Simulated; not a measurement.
# EuCl2, r2SCAN +U with spin-orbit coupling: a self-consistent calculation at fixed positions

Program: an electronic-structure code (development build), plane waves with its own PAW datasets. The cell is a known structure type with other elements put in, at an estimated volume, with no exact symmetry. It was generated, and needn't be a real material.

## Input

Lengths are in Å, energies in eV and positions fractional. Keys for the starting density, mixing and convergence are left out.

```yaml
crystal:
  lattice:
    - [0.0, 3.411969, 3.411969]
    - [3.411969, 0.0, 3.411969]
    - [3.411969, 3.411969, 0.0]
  atoms:
    - { symbol: Eu, position: [0.013822299, 0.983635981, 0.986784478] }
    - { symbol: Cl, position: [0.239380155, 0.244817338, 0.257311015] }
    - { symbol: Cl, position: [0.737633505, 0.756073983, 0.721589413] }
kpoints:
  mp_grid: { grid: [5, 5, 5], shift: [0.0, 0.0, 0.0] }
magnetization:
  noncollinear: true
  spin_orbit: true
scf:
  occupations: { method: fermi_dirac }
hamiltonian:
  pseudopotentials: { kind: paw_fr }
  xc: r2scan
  hubbard:
    projectors: all-electron-ortho-atomic
    sites: [{ species: Eu, l: f, u_eff: 4.32 }]
basis:
  ecutwfc: 500
```

## Result

- Free energy: -10927.7623 eV per cell, -3642.5874 eV per atom (its zero depends on the PAW datasets)
- Energy extrapolated to zero smearing: -10927.6889 eV per cell
- Valence electrons: 31
- k-points at the start of the run: 63
- Spin: spinor wavefunctions, with every site's spin moment under 0.01 μB

Electrons near each atom are the smooth valence density's integral over a sphere (radii in Å: Eu 1.40, Cl 1.28). The spheres may overlap, only waves up to 11 Å⁻¹ are summed, and the values aren't ionic charges.

| Atom | Electrons |
|---|---|
| Eu 1 | 14.76 |
| Cl 2 | 6.30 |
| Cl 3 | 6.30 |

Eigenvalues of the Hubbard occupation matrices (spin and orbital together):

- Eu 1 4f: 0.00 0.00 0.00 0.00 0.01 0.01 0.46 0.46 1.00 1.00 1.00 1.00 1.00 1.00

Long-wave Fourier components of the smooth valence density, as its integral over the cell times exp(-iG·r), in electrons:

| h k l | d, Å | Re | Im |
|---|---|---|---|
| 0 0 1 | 3.940 | 10.7 | 0.91 |
| 0 1 0 | 3.940 | 12.1 | 1.21 |
| 1 0 0 | 3.940 | 11.7 | -1.03 |
| 1 1 1 | 3.940 | 12.6 | 1.28 |
| 0 1 1 | 3.412 | 2.29 | 1.48 |
| 1 0 1 | 3.412 | 2.57 | -1.20 |
| 1 1 0 | 3.412 | 2.45 | -0.41 |
| 0 1 -1 | 2.413 | 12.6 | -0.17 |
| 1 0 -1 | 2.413 | 12.5 | -1.30 |
| 1 1 2 | 2.413 | 12.3 | 2.36 |
| 1 2 1 | 2.413 | 12.4 | 2.21 |
| 1 -1 0 | 2.413 | 12.5 | -1.12 |
| 2 1 1 | 2.413 | 12.5 | 1.08 |
| 0 1 2 | 2.058 | 6.66 | 1.76 |

A later search on this cell and these settings reached a state 2898 meV per atom lower, so the state above isn't the ground state.
